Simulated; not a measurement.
# K3Dy3Se6, PBE: a self-consistent calculation at fixed positions

Program: an electronic-structure code (development build), plane waves with its own PAW datasets. The cell is a slab in vacuum. It was generated, and needn't be a real material.

## Input

Lengths are in Å, energies in eV and positions fractional. Keys for the starting density, mixing and convergence are left out.

```yaml
crystal:
  lattice:
    - [4.10033, 0.0, 0.0]
    - [2.030499, 7.446478, 0.0]
    - [0.0, 0.0, 21.613405]
  atoms:
    - { symbol: K, position: [0.899757, 0.987652, 0.022096] }
    - { symbol: K, position: [0.572321, 0.91705, 0.178635] }
    - { symbol: K, position: [0.04152, 0.818598, 0.339382] }
    - { symbol: Dy, position: [0.249806, 0.44505, 0.093564] }
    - { symbol: Dy, position: [0.77579, 0.400438, 0.258747] }
    - { symbol: Dy, position: [0.297525, 0.291693, 0.420556] }
    - { symbol: Se, position: [0.586276, 0.68781, 0.058142] }
    - { symbol: Se, position: [0.152874, 0.584953, 0.224591] }
    - { symbol: Se, position: [0.697295, 0.525246, 0.385514] }
    - { symbol: Se, position: [0.818762, 0.240311, 0.147143] }
    - { symbol: Se, position: [0.409244, 0.11849, 0.309239] }
    - { symbol: Se, position: [0.962667, 0.083614, 0.477162] }
kpoints:
  mp_grid: { grid: [5, 3, 1], shift: [0.5, 0.0, 0.0] }
magnetization:
  spin_polarized: false
scf:
  occupations: { method: fermi_dirac }
  lower_state_search: "off"
hamiltonian:
  pseudopotentials: { kind: paw }
  xc: pbe
basis:
  ecutwfc: 420
```

## Result

- Free energy: -69248.7267 eV per cell, -5770.7272 eV per atom (its zero depends on the PAW datasets)
- Energy extrapolated to zero smearing: -69247.5573 eV per cell
- Valence electrons: 183
- k-points at the start of the run: 8
- Spin: not polarised

Electrons near each atom are the smooth valence density's integral over a sphere (radii in Å: K 1.40, Dy 1.40, Se 1.40). The spheres may overlap, only waves up to 11 Å⁻¹ are summed, and the values aren't ionic charges.

| Atom | Electrons |
|---|---|
| K 1 | 7.86 |
| K 2 | 7.89 |
| K 3 | 7.91 |
| Dy 4 | 17.91 |
| Dy 5 | 18.03 |
| Dy 6 | 17.90 |
| Se 7 | 15.10 |
| Se 8 | 15.28 |
| Se 9 | 15.08 |
| Se 10 | 15.19 |
| Se 11 | 15.06 |
| Se 12 | 14.89 |

Long-wave Fourier components of the smooth valence density, as the integral over the cell of the density times exp(-iG·r), in electrons:

| h k l | d, Å | Re | Im |
|---|---|---|---|
| 0 0 1 | 21.613 | -0.77 | -118 |
| 0 0 2 | 10.807 | -4.09 | -0.83 |
| 0 1 0 | 7.447 | -27.0 | -31.1 |
| 0 0 3 | 7.205 | -0.37 | -37.8 |
| 0 1 1 | 7.040 | -34.0 | 51.6 |
| 0 1 -1 | 7.040 | 7.97 | -3.88 |
| 0 1 2 | 6.132 | 27.3 | 10.7 |
| 0 1 -2 | 6.132 | 6.28 | -6.88 |
| 0 0 4 | 5.403 | -2.28 | -3.81 |
| 0 1 3 | 5.178 | -11.1 | 28.1 |
| 0 1 -3 | 5.178 | 5.78 | 9.83 |
| 0 1 4 | 4.373 | 33.8 | 8.08 |
| 0 1 -4 | 4.373 | -4.06 | 5.87 |
| 0 0 5 | 4.323 | -4.86 | -29.2 |

This state isn't known to be the ground state. Spin polarisation was switched off, and a magnetic state may lie much lower.
